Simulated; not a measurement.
# DyO6ReBa2, r2SCAN: a self-consistent calculation at fixed positions

Program: an electronic-structure code (development build), plane waves with its own PAW datasets. The cell matches entry 1534224 of the Crystallography Open Database, at 1.011 times its volume per atom.

## Input

Lengths are in Å, energies in eV and positions fractional. Keys for the starting density, mixing and convergence are left out.

```yaml
crystal:
  lattice:
    - [0.0, 4.210999, 4.210999]
    - [4.210999, 0.0, 4.210999]
    - [4.210999, 4.210999, 0.0]
  atoms:
    - { symbol: Dy, position: [0.5, 0.5, 0.5] }
    - { symbol: O, position: [0.75, 0.25, 0.25] }
    - { symbol: O, position: [0.25, 0.75, 0.25] }
    - { symbol: O, position: [0.25, 0.75, 0.75] }
    - { symbol: O, position: [0.75, 0.25, 0.75] }
    - { symbol: O, position: [0.25, 0.25, 0.75] }
    - { symbol: O, position: [0.75, 0.75, 0.25] }
    - { symbol: Re, position: [0.0, 0.0, 0.0] }
    - { symbol: Ba, position: [0.25, 0.25, 0.25] }
    - { symbol: Ba, position: [0.75, 0.75, 0.75] }
kpoints:
  mp_grid: { grid: [4, 4, 4], shift: [0.0, 0.0, 0.0] }
magnetization:
  spin_polarized: false
scf:
  occupations: { method: cold, width: 0.0105 }
hamiltonian:
  pseudopotentials: { kind: paw }
  xc: r2scan
basis:
  ecutwfc: 500
```

## Result

- Free energy: -36845.4653 eV per cell, -3684.5465 eV per atom (its zero depends on the PAW datasets)
- Energy extrapolated to zero smearing: -36845.4654 eV per cell
- Valence electrons: 91
- k-points at the start of the run: 36 (the crystal's symmetry wasn't imposed)
- Spin: not polarised

Electrons near each atom are the smooth valence density's integral over a sphere (radii in Å: Dy 1.40, O 0.95, Re 1.40, Ba 1.40). The spheres may overlap, only waves up to 11 Å⁻¹ are summed, and the values aren't ionic charges.

| Atom | Electrons |
|---|---|
| Dy 1 | 18.50 |
| O 2 | 5.70 |
| O 3 | 5.70 |
| O 4 | 5.70 |
| O 5 | 5.70 |
| O 6 | 5.70 |
| O 7 | 5.70 |
| Re 8 | 13.54 |
| Ba 9 | 7.35 |
| Ba 10 | 7.35 |

Long-wave Fourier components of the smooth valence density, as its integral over the cell times exp(-iG·r), in electrons:

| h k l | d, Å | Re | Im |
|---|---|---|---|
| 0 0 1 | 4.862 | -4.79 | 0.00 |
| 0 1 0 | 4.862 | -4.79 | 0.00 |
| 1 0 0 | 4.862 | -4.79 | 0.00 |
| 1 1 1 | 4.862 | -4.80 | 0.00 |
| 0 1 1 | 4.211 | 25.4 | 0.00 |
| 1 0 1 | 4.211 | 25.4 | 0.00 |
| 1 1 0 | 4.211 | 25.4 | 0.00 |
| 0 1 -1 | 2.978 | 18.2 | 0.00 |
| 1 0 -1 | 2.978 | 18.2 | 0.00 |
| 1 1 2 | 2.978 | 18.2 | 0.00 |
| 1 2 1 | 2.978 | 18.2 | 0.00 |
| 1 -1 0 | 2.978 | 18.2 | 0.00 |
| 2 1 1 | 2.978 | 18.2 | 0.00 |
| 0 1 2 | 2.539 | -4.38 | 0.00 |

This state isn't known to be the ground state.
